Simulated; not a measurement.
# Na2Ta2Ge2O10, BLYP: a self-consistent calculation at fixed positions

Program: an electronic-structure code (development build), plane waves with its own PAW datasets. The cell is a slab in vacuum. It was generated, and needn't be a real material.

## Input

Lengths are in Å, energies in eV and positions fractional. Keys for the starting density, mixing and convergence are left out.

```yaml
crystal:
  lattice:
    - [7.164327, 0.0, 0.0]
    - [1.381232, -5.418333, 0.0]
    - [0.0, 0.0, 21.10925505]
  atoms:
    - { symbol: Na, position: [0.295913, 0.626712, 0.41478472] }
    - { symbol: Na, position: [0.898281, 0.156336, 0.49615602] }
    - { symbol: Ta, position: [0.260107, 0.746775, 0.57162897] }
    - { symbol: Ta, position: [0.755384, 0.72977, 0.57090935] }
    - { symbol: Ge, position: [0.78591, 0.647487, 0.41126278] }
    - { symbol: Ge, position: [0.405539, 0.153559, 0.50024324] }
    - { symbol: O, position: [0.524963, 0.660318, 0.59319695] }
    - { symbol: O, position: [0.968285, 0.841987, 0.55822241] }
    - { symbol: O, position: [0.72834, 0.619795, 0.48688943] }
    - { symbol: O, position: [0.940111, 0.333616, 0.40266698] }
    - { symbol: O, position: [0.457007, 0.195035, 0.42112396] }
    - { symbol: O, position: [0.263387, 0.451566, 0.51834854] }
    - { symbol: O, position: [0.935924, 0.856308, 0.40850671] }
    - { symbol: O, position: [0.900128, 0.405568, 0.59733302] }
    - { symbol: O, position: [0.26278, 0.94905, 0.50191629] }
    - { symbol: O, position: [0.585802, 0.086046, 0.54491093] }
kpoints:
  mp_grid: { grid: [3, 4, 1], shift: [0.5, 0.5, 0.0] }
magnetization:
  spin_polarized: false
scf:
  occupations: { method: fermi_dirac }
  lower_state_search: "off"
hamiltonian:
  pseudopotentials: { kind: paw }
  xc: blyp
efield:
  axis: 3
  dipole_correction: true
  amplitude: -0.048
basis:
  ecutwfc: 420
```

## Result

- Free energy: -37194.8931 eV per cell, -2324.6808 eV per atom (its zero depends on the PAW datasets)
- Energy extrapolated to zero smearing: -37194.8100 eV per cell
- Valence electrons: 132
- k-points at the start of the run: 6
- Spin: not polarised

Electrons near each atom are the smooth valence density's integral over a sphere (radii in Å: Na 1.40, Ta 1.40, Ge 1.40, O 0.95). The spheres may overlap, only waves up to 11 Å⁻¹ are summed, and the values aren't ionic charges.

| Atom | Electrons |
|---|---|
| Na 1 | 8.22 |
| Na 2 | 8.46 |
| Ta 3 | 11.68 |
| Ta 4 | 12.27 |
| Ge 5 | 14.30 |
| Ge 6 | 15.90 |
| O 7 | 5.87 |
| O 8 | 5.87 |
| O 9 | 5.90 |
| O 10 | 5.48 |
| O 11 | 5.62 |
| O 12 | 5.76 |
| O 13 | 5.55 |
| O 14 | 5.58 |
| O 15 | 5.88 |
| O 16 | 5.95 |

Long-wave Fourier components of the smooth valence density, as its integral over the cell times exp(-iG·r), in electrons:

| h k l | d, Å | Re | Im |
|---|---|---|---|
| 0 0 1 | 21.109 | -119 | 0.15 |
| 0 0 2 | 10.555 | 85.8 | -1.40 |
| 0 0 3 | 7.036 | -43.0 | 4.36 |
| 1 0 0 | 6.942 | -0.29 | 8.15 |
| 1 0 1 | 6.595 | 3.39 | -9.56 |
| 1 0 -1 | 6.595 | -0.05 | -2.00 |
| 1 0 2 | 5.800 | -7.90 | 5.59 |
| 1 0 -2 | 5.800 | -2.26 | -6.21 |
| 0 1 0 | 5.418 | -4.34 | 19.4 |
| 0 0 4 | 5.277 | 4.19 | -8.79 |
| 0 1 1 | 5.248 | -3.20 | -13.3 |
| 0 1 -1 | 5.248 | 6.40 | -17.9 |
| 1 0 3 | 4.942 | 11.8 | 2.11 |
| 1 0 -3 | 4.942 | 5.80 | 13.1 |

This state isn't known to be the ground state.
